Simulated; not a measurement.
# Ge2Te2Zr2, PBE: a self-consistent calculation at fixed positions

Program: an electronic-structure code (development build), plane waves with its own PAW datasets. The cell is strained, with displaced atoms. It was generated, and needn't be a real material.

## Input

Lengths are in Å, energies in eV and positions fractional. Keys for the starting density, mixing and convergence are left out.

```yaml
crystal:
  lattice:
    - [3.841598, 0.019442, -0.014692]
    - [0.019442, 3.857668, -0.087176]
    - [-0.03268, -0.193902, 8.732887]
  atoms:
    - { symbol: Ge, position: [0.994876, 0.012305, 0.004955] }
    - { symbol: Ge, position: [0.464035, 0.570675, 0.983759] }
    - { symbol: Te, position: [0.982942, 0.555274, 0.63451] }
    - { symbol: Te, position: [0.522099, 0.013074, 0.354858] }
    - { symbol: Zr, position: [0.003795, 0.50598, 0.268109] }
    - { symbol: Zr, position: [0.458176, 0.02207, 0.724166] }
kpoints:
  mp_grid: { grid: [5, 5, 2], shift: [0.0, 0.0, 0.0] }
magnetization:
  spin_polarized: false
scf:
  occupations: { method: fermi_dirac }
  lower_state_search: "off"
hamiltonian:
  pseudopotentials: { kind: paw }
  xc: pbe
basis:
  ecutwfc: 420
```

## Result

- Free energy: -30920.9520 eV per cell, -5153.4920 eV per atom (its zero depends on the PAW datasets)
- Energy extrapolated to zero smearing: -30920.9212 eV per cell
- Valence electrons: 84
- k-points at the start of the run: 26
- Spin: not polarised

Electrons near each atom are the smooth valence density's integral over a sphere (radii in Å: Ge 1.40, Te 1.40, Zr 1.40). The spheres may overlap, only waves up to 11 Å⁻¹ are summed, and the values aren't ionic charges.

| Atom | Electrons |
|---|---|
| Ge 1 | 12.97 |
| Ge 2 | 12.97 |
| Te 3 | 14.37 |
| Te 4 | 14.37 |
| Zr 5 | 10.10 |
| Zr 6 | 10.12 |

Long-wave Fourier components of the smooth valence density, as its integral over the cell times exp(-iG·r), in electrons:

| h k l | d, Å | Re | Im |
|---|---|---|---|
| 0 0 1 | 8.726 | 4.56 | 0.24 |
| 0 0 2 | 4.363 | 2.33 | 0.54 |
| 0 1 0 | 3.855 | 1.60 | 6.03 |
| 1 0 0 | 3.841 | 0.57 | -1.48 |
| 0 1 -1 | 3.586 | 3.60 | 5.35 |
| 1 0 -1 | 3.525 | -2.19 | -4.68 |
| 1 0 1 | 3.506 | 2.25 | -2.02 |
| 0 1 1 | 3.469 | -1.85 | -1.58 |
| 0 1 -2 | 2.955 | -2.73 | -8.54 |
| 0 0 3 | 2.909 | 38.8 | 3.89 |
| 1 0 -2 | 2.893 | 1.53 | 16.6 |
| 1 0 2 | 2.873 | 0.99 | -17.8 |
| 0 1 2 | 2.827 | 2.58 | 15.2 |
| 1 1 0 | 2.734 | -9.11 | 1.19 |

This state isn't known to be the ground state.
